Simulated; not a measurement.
# SnMnPd2, PBE: a self-consistent calculation at fixed positions

Program: an electronic-structure code (development build), plane waves with its own PAW datasets. The cell is strained, with displaced atoms. It was generated, and needn't be a real material.

## Input

Lengths are in Å, energies in eV and positions fractional. Keys for the starting density, mixing and convergence are left out.

```yaml
crystal:
  lattice:
    - [-0.03774, 3.323549, 3.482264]
    - [3.177658, 0.098665, 3.345858]
    - [3.189798, 3.199283, 0.086526]
  atoms:
    - { symbol: Sn, position: [0.483413, 0.531797, 0.490443] }
    - { symbol: Mn, position: [0.000826, 0.009966, 0.99522] }
    - { symbol: Pd, position: [0.251185, 0.256969, 0.233095] }
    - { symbol: Pd, position: [0.727236, 0.793548, 0.733619] }
kpoints:
  mp_grid: { grid: [5, 5, 5], shift: [0.5, 0.0, 0.0] }
magnetization:
  spin_polarized: false
scf:
  occupations: { method: fermi_dirac }
  lower_state_search: "off"
hamiltonian:
  pseudopotentials: { kind: paw }
  xc: pbe
basis:
  ecutwfc: 420
```

## Result

- Free energy: -23868.1736 eV per cell, -5967.0434 eV per atom (its zero depends on the PAW datasets)
- Energy extrapolated to zero smearing: -23868.0155 eV per cell
- Valence electrons: 65
- k-points at the start of the run: 63
- Spin: not polarised

Electrons near each atom are the smooth valence density's integral over a sphere (radii in Å: Sn 1.40, Mn 1.40, Pd 1.40). The spheres may overlap, only waves up to 11 Å⁻¹ are summed, and the values aren't ionic charges.

| Atom | Electrons |
|---|---|
| Sn 1 | 12.27 |
| Mn 2 | 14.13 |
| Pd 3 | 17.29 |
| Pd 4 | 17.28 |

Long-wave Fourier components of the smooth valence density, as its integral over the cell times exp(-iG·r), in electrons:

| h k l | d, Å | Re | Im |
|---|---|---|---|
| 1 0 0 | 3.875 | 0.03 | -1.23 |
| 1 1 1 | 3.816 | 0.93 | -0.12 |
| 0 0 1 | 3.687 | 2.15 | -0.22 |
| 0 1 0 | 3.670 | 5.30 | 0.67 |
| 1 1 0 | 3.365 | -5.28 | 0.70 |
| 1 0 1 | 3.207 | -4.84 | -2.54 |
| 0 1 1 | 3.202 | -5.03 | -0.23 |
| 2 1 1 | 2.404 | 34.1 | 1.60 |
| 1 0 -1 | 2.337 | 33.1 | -0.70 |
| 1 2 1 | 2.303 | 32.0 | -4.85 |
| 1 -1 0 | 2.274 | 31.1 | 6.19 |
| 1 1 2 | 2.258 | 31.8 | 2.14 |
| 0 1 -1 | 2.247 | 30.8 | -6.80 |
| 2 1 0 | 2.060 | 2.82 | -0.63 |

This state isn't known to be the ground state.
